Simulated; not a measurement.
# AlCu2Mn, a composed functional: a self-consistent calculation at fixed positions

Program: an electronic-structure code (development build), plane waves with its own PAW datasets. The cell is strained, with displaced atoms. It was generated, and needn't be a real material.

## Input

Lengths are in Å, energies in eV and positions fractional. Keys for the starting density, mixing and convergence are left out.

```yaml
crystal:
  lattice:
    - [-0.139692, 2.905164, 3.083901]
    - [2.86378, -0.088787, 3.032997]
    - [2.820244, 2.810723, -0.04525]
  atoms:
    - { symbol: Al, position: [0.003238, 0.004674, 0.969558] }
    - { symbol: Cu, position: [0.252599, 0.263029, 0.254206], spin: 1.0 }
    - { symbol: Cu, position: [0.733716, 0.739975, 0.773106], spin: 1.0 }
    - { symbol: Mn, position: [0.495991, 0.503764, 0.491582], spin: 4.5 }
kpoints:
  mp_grid: { grid: [3, 3, 3], shift: [0, 0, 0] }
magnetization:
  spin_polarized: true
scf:
  occupations: { method: fermi_dirac }
hamiltonian:
  pseudopotentials: { kind: paw }
  xc: { preset: r2scan0, exx: 0.268 }
basis:
  ecutwfc: 500
```

## Result

The hybrid ran on the mesh above. Its free energy and density were then corrected to a 5×5×5 mesh, by adding the change that an r2SCAN run showed between the two meshes.

- Free energy: -17701.3404 eV per cell, -4425.3351 eV per atom (its zero depends on the PAW datasets)
- Valence electrons: 56
- k-points at the start of the run: 14
- Spin: collinear
- Total spin moment of the cell: about 4.4 μB

Electrons near each atom are the smooth valence density's integral over a sphere (radii in Å: Al 1.40, Cu 1.40, Mn 1.40). The spheres may overlap, only waves up to 11 Å⁻¹ are summed, and the values aren't ionic charges. The spin moments are the program's own, from other spheres that don't overlap.

| Atom | Electrons | Spin moment, μB |
|---|---|---|
| Al 1 | 2.37 | -0.04 |
| Cu 2 | 18.88 | 0.06 |
| Cu 3 | 18.88 | 0.05 |
| Mn 4 | 14.38 | 4.13 |

Long-wave Fourier components of the smooth valence density, as its integral over the cell times exp(-iG·r), in electrons:

| h k l | d, Å | Re | Im |
|---|---|---|---|
| 1 0 0 | 3.532 | -12.3 | -0.39 |
| 0 1 0 | 3.455 | -12.6 | 0.26 |
| 0 0 1 | 3.377 | -8.43 | -0.59 |
| 1 1 1 | 3.311 | -7.97 | -0.60 |
| 1 1 0 | 3.080 | -18.3 | -1.01 |
| 0 1 1 | 2.906 | -18.2 | 3.14 |
| 1 0 1 | 2.898 | -18.3 | 2.12 |
| 1 0 -1 | 2.148 | 31.6 | 2.88 |
| 1 -1 0 | 2.120 | 31.6 | 1.64 |
| 2 1 1 | 2.111 | 31.3 | 0.39 |
| 0 1 -1 | 2.110 | 31.2 | 1.22 |
| 1 2 1 | 2.081 | 30.9 | -1.21 |
| 1 1 2 | 1.990 | 29.8 | -2.38 |
| 2 1 0 | 1.865 | -3.10 | 0.13 |

This state isn't known to be the ground state.
